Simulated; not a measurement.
# CrCaF6, PBE +U: a self-consistent calculation at fixed positions

Program: an electronic-structure code (development build), plane waves with its own PAW datasets. The cell is a slab in vacuum. It was generated, and needn't be a real material.

## Input

Lengths are in Å, energies in eV and positions fractional. Keys for the starting density, mixing and convergence are left out.

```yaml
crystal:
  lattice:
    - [5.40444, 0.0, 0.0]
    - [2.766514, -4.620613, 0.0]
    - [0.0, 0.0, 13.352131]
  atoms:
    - { symbol: Cr, position: [0.953916, 0.941231, 0.044196] }
    - { symbol: Ca, position: [0.299411, 0.245975, 0.213936] }
    - { symbol: F, position: [0.39573, 0.843621, 0.305713] }
    - { symbol: F, position: [0.926206, 0.569994, 0.328737] }
    - { symbol: F, position: [0.611372, 0.337213, 0.331082] }
    - { symbol: F, position: [0.223338, 0.647306, 0.112193] }
    - { symbol: F, position: [0.662318, 0.924681, 0.131466] }
    - { symbol: F, position: [0.017669, 0.228482, 0.130292] }
kpoints:
  mp_grid: { grid: [4, 4, 1], shift: [0.0, 0.0, 0.0] }
magnetization:
  spin_polarized: true
scf:
  occupations: { method: fermi_dirac }
hamiltonian:
  pseudopotentials: { kind: paw }
  xc: pbe
  hubbard:
    projectors: all-electron-ortho-atomic
    sites: [{ species: Cr, l: d, u_eff: 3.65 }]
basis:
  ecutwfc: 420
```

## Result

- Free energy: -10040.7833 eV per cell, -1255.0979 eV per atom (its zero depends on the PAW datasets)
- Energy extrapolated to zero smearing: -10040.7210 eV per cell
- Valence electrons: 66
- k-points at the start of the run: 10
- Spin: collinear
- Total spin moment of the cell: about -2.0 μB

Electrons near each atom are the smooth valence density's integral over a sphere (radii in Å: Cr 1.40, Ca 1.40, F 0.96). The spheres may overlap, only waves up to 11 Å⁻¹ are summed, and the values aren't ionic charges. The spin moments are the program's own, from other spheres that don't overlap.

| Atom | Electrons | Spin moment, μB |
|---|---|---|
| Cr 1 | 13.44 | -2.71 |
| Ca 2 | 8.77 | 0.00 |
| F 3 | 6.44 | 0.57 |
| F 4 | 6.41 | 0.62 |
| F 5 | 6.39 | 0.66 |
| F 6 | 6.75 | 0.00 |
| F 7 | 6.70 | 0.01 |
| F 8 | 6.74 | 0.01 |

Eigenvalues of the Hubbard occupation matrices (spin up; spin down):

- Cr 1 3d: 0.03 0.05 0.06 0.07 0.12; 0.19 0.92 0.97 0.98 0.99

Long-wave Fourier components of the smooth valence density, as its integral over the cell times exp(-iG·r), in electrons:

| h k l | d, Å | Re | Im |
|---|---|---|---|
| 0 0 1 | 13.352 | 20.6 | -46.6 |
| 0 0 2 | 6.676 | -9.25 | -15.0 |
| 1 1 0 | 4.693 | 0.93 | 6.02 |
| 1 0 0 | 4.637 | 8.50 | -2.30 |
| 0 1 0 | 4.621 | 7.91 | 1.09 |
| 0 0 3 | 4.451 | 7.45 | -12.4 |
| 1 1 1 | 4.428 | 6.76 | 14.9 |
| 1 1 -1 | 4.428 | 6.16 | 4.31 |
| 1 0 1 | 4.380 | 10.0 | -1.87 |
| 1 0 -1 | 4.380 | 17.9 | -2.31 |
| 0 1 1 | 4.367 | 12.1 | 2.52 |
| 0 1 -1 | 4.367 | 17.0 | 4.17 |
| 1 1 2 | 3.840 | 21.8 | 7.73 |
| 1 1 -2 | 3.840 | 5.85 | 8.84 |

This state isn't known to be the ground state.
